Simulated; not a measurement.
# Cu4Zn2Si2S8, PBE: a self-consistent calculation at fixed positions

Program: an electronic-structure code (development build), plane waves with its own PAW datasets. The cell is a slab in vacuum. It was generated, and needn't be a real material.

## Input

Lengths are in Å, energies in eV and positions fractional. Keys for the starting density, mixing and convergence are left out.

```yaml
crystal:
  lattice:
    - [9.965896, 0.0, 0.0]
    - [0.216659, 6.455561, 0.0]
    - [0.0, 0.0, 20.96323695]
  atoms:
    - { symbol: Cu, position: [0.383151, 0.178746, 0.45701061] }
    - { symbol: Cu, position: [0.588538, 0.839338, 0.57225221] }
    - { symbol: Cu, position: [0.097564, 0.183224, 0.56790176] }
    - { symbol: Cu, position: [0.876504, 0.802723, 0.46363321] }
    - { symbol: Zn, position: [0.031107, 0.327742, 0.4031483] }
    - { symbol: Zn, position: [0.514034, 0.660258, 0.40886526] }
    - { symbol: Si, position: [0.251732, 0.673938, 0.51692929] }
    - { symbol: Si, position: [0.750439, 0.328561, 0.51283541] }
    - { symbol: S, position: [0.27817, 0.383913, 0.53415095] }
    - { symbol: S, position: [0.792593, 0.643894, 0.54514491] }
    - { symbol: S, position: [0.086481, 0.70399, 0.43337226] }
    - { symbol: S, position: [0.60107, 0.334752, 0.4393667] }
    - { symbol: S, position: [0.641034, 0.170008, 0.5968517] }
    - { symbol: S, position: [0.444915, 0.827055, 0.48416616] }
    - { symbol: S, position: [0.92347, 0.16554, 0.48698362] }
    - { symbol: S, position: [0.151825, 0.77387, 0.58886662] }
kpoints:
  mp_grid: { grid: [2, 3, 1], shift: [0.5, 0.5, 0.0] }
magnetization:
  spin_polarized: false
scf:
  occupations: { method: fermi_dirac }
hamiltonian:
  pseudopotentials: { kind: paw }
  xc: pbe
basis:
  ecutwfc: 420
```

## Result

- Free energy: -41625.7805 eV per cell, -2601.6113 eV per atom (its zero depends on the PAW datasets)
- Energy extrapolated to zero smearing: -41625.6980 eV per cell
- Valence electrons: 156
- k-points at the start of the run: 3
- Spin: not polarised

Electrons near each atom are the smooth valence density's integral over a sphere (radii in Å: Cu 1.40, Zn 1.40, Si 1.40, S 1.32). The spheres may overlap, only waves up to 11 Å⁻¹ are summed, and the values aren't ionic charges.

| Atom | Electrons |
|---|---|
| Cu 1 | 18.35 |
| Cu 2 | 18.39 |
| Cu 3 | 18.16 |
| Cu 4 | 18.57 |
| Zn 5 | 10.93 |
| Zn 6 | 11.39 |
| Si 7 | 4.40 |
| Si 8 | 3.88 |
| S 9 | 5.62 |
| S 10 | 5.42 |
| S 11 | 5.26 |
| S 12 | 5.43 |
| S 13 | 5.21 |
| S 14 | 5.60 |
| S 15 | 5.52 |
| S 16 | 5.47 |

Long-wave Fourier components of the smooth valence density, as its integral over the cell times exp(-iG·r), in electrons:

| h k l | d, Å | Re | Im |
|---|---|---|---|
| 0 0 1 | 20.963 | -142 | -1.78 |
| 0 0 2 | 10.482 | 105 | 3.33 |
| 1 0 0 | 9.960 | -1.06 | -0.77 |
| 1 0 1 | 8.996 | -0.37 | 0.08 |
| 1 0 -1 | 8.996 | 2.08 | 1.14 |
| 1 0 2 | 7.220 | 1.43 | 0.08 |
| 1 0 -2 | 7.220 | -1.94 | -0.36 |
| 0 0 3 | 6.988 | -56.1 | -4.63 |
| 0 1 0 | 6.456 | 13.6 | 0.99 |
| 0 1 1 | 6.170 | -14.4 | 9.52 |
| 0 1 -1 | 6.170 | -12.4 | -11.8 |
| 1 0 3 | 5.720 | -1.75 | 0.59 |
| 1 0 -3 | 5.720 | 0.32 | -1.80 |
| 1 1 0 | 5.502 | -31.3 | -11.4 |

This state isn't known to be the ground state.
